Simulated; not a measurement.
# Hg4Br3Ag4S4, a composed functional: a self-consistent calculation at fixed positions

Program: an electronic-structure code (development build), plane waves with its own PAW datasets. The cell is a crystal's, with a point defect. It was generated, and needn't be a real material.

## Input

Lengths are in Å, energies in eV and positions fractional. Keys for the starting density, mixing and convergence are left out.

```yaml
crystal:
  lattice:
    - [9.461329, 0.080552, -0.040457]
    - [0.038915, 4.890082, 0.077676]
    - [-0.039526, 0.157085, 8.97004]
  atoms:
    - { symbol: Hg, position: [0.256882, 0.485363, 0.786571] }
    - { symbol: Hg, position: [0.746199, 0.510161, 0.225344] }
    - { symbol: Br, position: [0.256327, 0.013731, 0.988581] }
    - { symbol: Br, position: [0.242521, 0.986641, 0.500535] }
    - { symbol: Br, position: [0.73851, 0.985538, 0.515858] }
    - { symbol: Ag, position: [0.092571, 0.009181, 0.203349] }
    - { symbol: Ag, position: [0.424436, 0.994404, 0.199463] }
    - { symbol: Ag, position: [0.575156, 0.993844, 0.806957] }
    - { symbol: Ag, position: [0.92903, 0.96547, 0.798544] }
    - { symbol: S, position: [0.984746, 0.531264, 0.746912] }
    - { symbol: S, position: [0.498664, 0.530579, 0.740905] }
    - { symbol: S, position: [0.5028, 0.503197, 0.246549] }
    - { symbol: S, position: [0.004244, 0.50117, 0.250808] }
    - { symbol: Hg, position: [0.003027, 0.504978, 0.512993] }
    - { symbol: Hg, position: [0.491465, 0.487939, 0.495121] }
kpoints:
  mp_grid: { grid: [2, 4, 2], shift: [0.0, 0.0, 0.5] }
magnetization:
  spin_polarized: false
scf:
  occupations: { method: fermi_dirac }
  lower_state_search: "off"
hamiltonian:
  pseudopotentials: { kind: paw }
  xc:
    exchange: { pbe: { weight: 1.0, kappa: 0.781, mu: 0.1062 } }
    correlation: { pbe: { weight: 1.0, beta: 0.09 } }
basis:
  ecutwfc: 420
```

## Result

- Free energy: -96042.0059 eV per cell, -6402.8004 eV per atom (its zero depends on the PAW datasets)
- Energy extrapolated to zero smearing: -96041.9546 eV per cell
- Valence electrons: 201
- k-points at the start of the run: 8
- Spin: not polarised

Electrons near each atom are the smooth valence density's integral over a sphere (radii in Å: Hg 1.40, Br 1.40, Ag 1.40, S 1.32). The spheres may overlap, only waves up to 11 Å⁻¹ are summed, and the values aren't ionic charges.

| Atom | Electrons |
|---|---|
| Hg 1 | 18.57 |
| Hg 2 | 18.61 |
| Br 3 | 6.17 |
| Br 4 | 5.99 |
| Br 5 | 5.99 |
| Ag 6 | 17.99 |
| Ag 7 | 18.01 |
| Ag 8 | 17.88 |
| Ag 9 | 18.00 |
| S 10 | 5.66 |
| S 11 | 5.51 |
| S 12 | 5.53 |
| S 13 | 5.34 |
| Hg 14 | 18.84 |
| Hg 15 | 18.82 |

Long-wave Fourier components of the smooth valence density, as its integral over the cell times exp(-iG·r), in electrons:

| h k l | d, Å | Re | Im |
|---|---|---|---|
| 1 0 0 | 9.460 | -2.44 | -9.51 |
| 0 0 1 | 8.966 | -14.6 | 1.52 |
| 1 0 -1 | 6.537 | -4.90 | -8.80 |
| 1 0 1 | 6.478 | 1.74 | -3.20 |
| 0 1 0 | 4.888 | -3.90 | 4.83 |
| 2 0 0 | 4.730 | 37.0 | -0.74 |
| 0 0 2 | 4.483 | -50.3 | 0.79 |
| 1 1 0 | 4.372 | -5.24 | -2.88 |
| 0 1 1 | 4.353 | 36.6 | 0.19 |
| 1 -1 0 | 4.313 | 4.61 | -8.66 |
| 0 1 -1 | 4.232 | 42.6 | 0.60 |
| 2 0 -1 | 4.199 | -17.3 | -3.86 |
| 2 0 1 | 4.168 | -26.0 | 3.00 |
| 1 0 -2 | 4.066 | 3.81 | -1.55 |

This state isn't known to be the ground state.
